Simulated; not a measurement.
# AuC2N2Se2, a composed functional: a self-consistent calculation at fixed positions

Program: an electronic-structure code (development build), plane waves with its own PAW datasets. The cell is a known structure type with other elements put in, at an estimated volume, with no exact symmetry. It was generated, and needn't be a real material.

## Input

Lengths are in Å, energies in eV and positions fractional. Keys for the starting density, mixing and convergence are left out.

```yaml
crystal:
  lattice:
    - [4.1190233, -0.04768058, -0.0470468]
    - [1.68346674, 5.49510188, -0.05113045]
    - [0.46341971, 1.13291178, 6.32192136]
  atoms:
    - { symbol: Au, position: [0.002685, 0.01137, 0.014298] }
    - { symbol: C, position: [0.212397, 0.528849, 0.776665] }
    - { symbol: C, position: [0.751937, 0.481729, 0.216205] }
    - { symbol: "N", position: [0.93737, 0.275076, 0.138951] }
    - { symbol: "N", position: [0.147867, 0.720047, 0.858819] }
    - { symbol: Se, position: [0.328611, 0.232801, 0.723045] }
    - { symbol: Se, position: [0.653148, 0.819771, 0.278661] }
kpoints:
  mp_grid: { grid: [5, 4, 3], shift: [0.5, 0.5, 0.5] }
magnetization:
  spin_polarized: false
scf:
  occupations: { method: fermi_dirac }
  lower_state_search: "off"
hamiltonian:
  pseudopotentials: { kind: paw }
  xc: { exchange: r2scan, correlation: pbesol }
basis:
  ecutwfc: 500
```

## Result

- Free energy: -25415.3700 eV per cell, -3630.7671 eV per atom (its zero depends on the PAW datasets)
- Energy extrapolated to zero smearing: -25415.3162 eV per cell
- Valence electrons: 69
- k-points at the start of the run: 30
- Spin: not polarised

Electrons near each atom are the smooth valence density's integral over a sphere (radii in Å: Au 1.40, C 1.06, N 1.02, Se 1.40). The spheres may overlap, only waves up to 11 Å⁻¹ are summed, and the values aren't ionic charges.

| Atom | Electrons |
|---|---|
| Au 1 | 18.40 |
| C 2 | 4.49 |
| C 3 | 3.85 |
| N 4 | 5.20 |
| N 5 | 5.21 |
| Se 6 | 15.40 |
| Se 7 | 15.04 |

Long-wave Fourier components of the smooth valence density, as its integral over the cell times exp(-iG·r), in electrons:

| h k l | d, Å | Re | Im |
|---|---|---|---|
| 0 0 1 | 6.333 | 18.8 | -1.37 |
| 0 1 0 | 5.433 | 15.4 | -2.19 |
| 0 1 1 | 4.524 | 29.1 | -6.58 |
| 1 0 0 | 3.952 | 7.73 | -2.63 |
| 0 1 -1 | 3.813 | -5.65 | 4.25 |
| 1 1 0 | 3.723 | -6.13 | 0.48 |
| 1 1 1 | 3.401 | 2.69 | -1.77 |
| 1 0 1 | 3.365 | 45.5 | -1.42 |
| 1 0 -1 | 3.341 | -9.00 | -0.61 |
| 0 0 2 | 3.167 | -14.5 | -2.14 |
| 1 1 -1 | 3.047 | 32.1 | -2.36 |
| 0 1 2 | 2.966 | -3.57 | -0.91 |
| 1 -1 0 | 2.844 | 19.4 | 4.93 |
| 0 2 0 | 2.716 | -8.17 | 3.73 |

This state isn't known to be the ground state.
